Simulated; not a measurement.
# Sb2F6, PBE: a self-consistent calculation at fixed positions

Program: an electronic-structure code (development build), plane waves with its own PAW datasets. The cell is strained, with displaced atoms. It was generated, and needn't be a real material.

## Input

Lengths are in Å, energies in eV and positions fractional. Keys for the starting density, mixing and convergence are left out.

```yaml
crystal:
  lattice:
    - [2.524173, 3.781429, 0.01221]
    - [2.500523, -3.765736, 0.000101]
    - [-0.018056, -0.011784, -7.330859]
  atoms:
    - { symbol: Sb, position: [0.227829, 0.76898, 0.747238] }
    - { symbol: Sb, position: [0.770113, 0.173693, 0.256939] }
    - { symbol: F, position: [0.573397, 0.697567, 0.749297] }
    - { symbol: F, position: [0.690043, 0.600409, 0.268247] }
    - { symbol: F, position: [0.037779, 0.447554, 0.932077] }
    - { symbol: F, position: [0.021852, 0.426722, 0.572569] }
    - { symbol: F, position: [0.457997, 0.031237, 0.088249] }
    - { symbol: F, position: [0.431007, 0.020127, 0.429312] }
kpoints:
  mp_grid: { grid: [4, 4, 3], shift: [0.5, 0.5, 0.0] }
magnetization:
  spin_polarized: false
scf:
  occupations: { method: fermi_dirac }
  lower_state_search: "off"
hamiltonian:
  pseudopotentials: { kind: paw }
  xc: pbe
basis:
  ecutwfc: 420
```

## Result

- Free energy: -17819.8649 eV per cell, -2227.4831 eV per atom (its zero depends on the PAW datasets)
- Energy extrapolated to zero smearing: -17819.8649 eV per cell
- Valence electrons: 72
- k-points at the start of the run: 24
- Spin: not polarised

Electrons near each atom are the smooth valence density's integral over a sphere (radii in Å: Sb 1.40, F 0.96). The spheres may overlap, only waves up to 11 Å⁻¹ are summed, and the values aren't ionic charges.

| Atom | Electrons |
|---|---|
| Sb 1 | 13.89 |
| Sb 2 | 13.50 |
| F 3 | 6.86 |
| F 4 | 6.69 |
| F 5 | 6.74 |
| F 6 | 6.73 |
| F 7 | 6.81 |
| F 8 | 6.75 |

Long-wave Fourier components of the smooth valence density, as the integral over the cell of the density times exp(-iG·r), in electrons:

| h k l | d, Å | Re | Im |
|---|---|---|---|
| 0 0 1 | 7.331 | -1.90 | -0.67 |
| 1 0 0 | 4.194 | -4.26 | 1.90 |
| 0 1 0 | 4.170 | 0.03 | 3.82 |
| 1 -1 0 | 3.773 | -29.2 | 4.88 |
| 0 0 2 | 3.665 | -17.8 | 0.93 |
| 1 0 -1 | 3.650 | -21.5 | -7.78 |
| 1 0 1 | 3.631 | 21.8 | 6.74 |
| 0 1 -1 | 3.628 | 19.4 | 10.8 |
| 0 1 1 | 3.621 | -20.1 | -10.5 |
| 1 -1 -1 | 3.360 | 4.26 | 2.11 |
| 1 -1 1 | 3.351 | -4.69 | -0.83 |
| 1 0 -2 | 2.768 | 6.65 | -10.5 |
| 0 1 -2 | 2.756 | 0.96 | -10.9 |
| 1 0 2 | 2.752 | 4.19 | -9.89 |

This state isn't known to be the ground state.
